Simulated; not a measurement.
# Sb2Be2Na2, PBE with spin-orbit coupling: a self-consistent calculation at fixed positions

Program: an electronic-structure code (development build), plane waves with its own PAW datasets. The cell is a known structure type with other elements put in, at an estimated volume, with no exact symmetry. It was generated, and needn't be a real material.

## Input

Lengths are in Å, energies in eV and positions fractional. Keys for the starting density, mixing and convergence are left out.

```yaml
crystal:
  lattice:
    - [4.21763291, 0.0055452, -0.00129985]
    - [-2.10401416, 3.63355878, 0.00371657]
    - [-0.0029234, 0.00796294, 9.44998301]
  atoms:
    - { symbol: Sb, position: [0.317412, 0.655824, 0.248155] }
    - { symbol: Sb, position: [0.664399, 0.331103, 0.752183] }
    - { symbol: Be, position: [0.334348, 0.648557, 0.749863] }
    - { symbol: Be, position: [0.673673, 0.327111, 0.246789] }
    - { symbol: Na, position: [0.020505, 0.01582, 0.002125] }
    - { symbol: Na, position: [0.994403, 0.982013, 0.500392] }
kpoints:
  mp_grid: { grid: [5, 5, 2], shift: [0.0, 0.5, 0.0] }
magnetization:
  noncollinear: true
  spin_orbit: true
scf:
  occupations: { method: gaussian, width: 0.1009 }
hamiltonian:
  pseudopotentials: { kind: paw_fr }
  xc: pbe
basis:
  ecutwfc: 420
```

## Result

- Free energy: -16133.2296 eV per cell, -2688.8716 eV per atom (its zero depends on the PAW datasets)
- Energy extrapolated to zero smearing: -16133.2296 eV per cell
- Valence electrons: 52
- k-points at the start of the run: 26
- Spin: spinor wavefunctions, with every site's spin moment under 0.01 μB

Electrons near each atom are the smooth valence density's integral over a sphere (radii in Å: Sb 1.40, Be 1.31, Na 1.40). The spheres may overlap, only waves up to 11 Å⁻¹ are summed, and the values aren't ionic charges.

| Atom | Electrons |
|---|---|
| Sb 1 | 13.28 |
| Sb 2 | 13.28 |
| Be 3 | 1.77 |
| Be 4 | 1.78 |
| Na 5 | 8.21 |
| Na 6 | 8.19 |

Long-wave Fourier components of the smooth valence density, as the integral over the cell of the density times exp(-iG·r), in electrons:

| h k l | d, Å | Re | Im |
|---|---|---|---|
| 0 0 1 | 9.450 | 0.39 | -0.09 |
| 0 0 2 | 4.725 | -10.9 | -0.24 |
| 1 0 0 | 3.653 | 3.83 | -1.20 |
| 1 -1 0 | 3.644 | 2.81 | -0.86 |
| 0 1 0 | 3.636 | 2.49 | -0.41 |
| 1 0 1 | 3.407 | -16.4 | -2.23 |
| 1 0 -1 | 3.407 | 16.0 | -0.01 |
| 1 -1 -1 | 3.402 | -15.8 | -0.02 |
| 1 -1 1 | 3.399 | 15.5 | 0.63 |
| 0 1 1 | 3.396 | 15.4 | -0.99 |
| 0 1 -1 | 3.392 | -15.6 | -2.04 |
| 0 0 3 | 3.150 | -0.74 | -0.22 |
| 1 0 2 | 2.890 | 21.0 | -0.41 |
| 1 0 -2 | 2.889 | 21.8 | 0.07 |

This state isn't known to be the ground state.
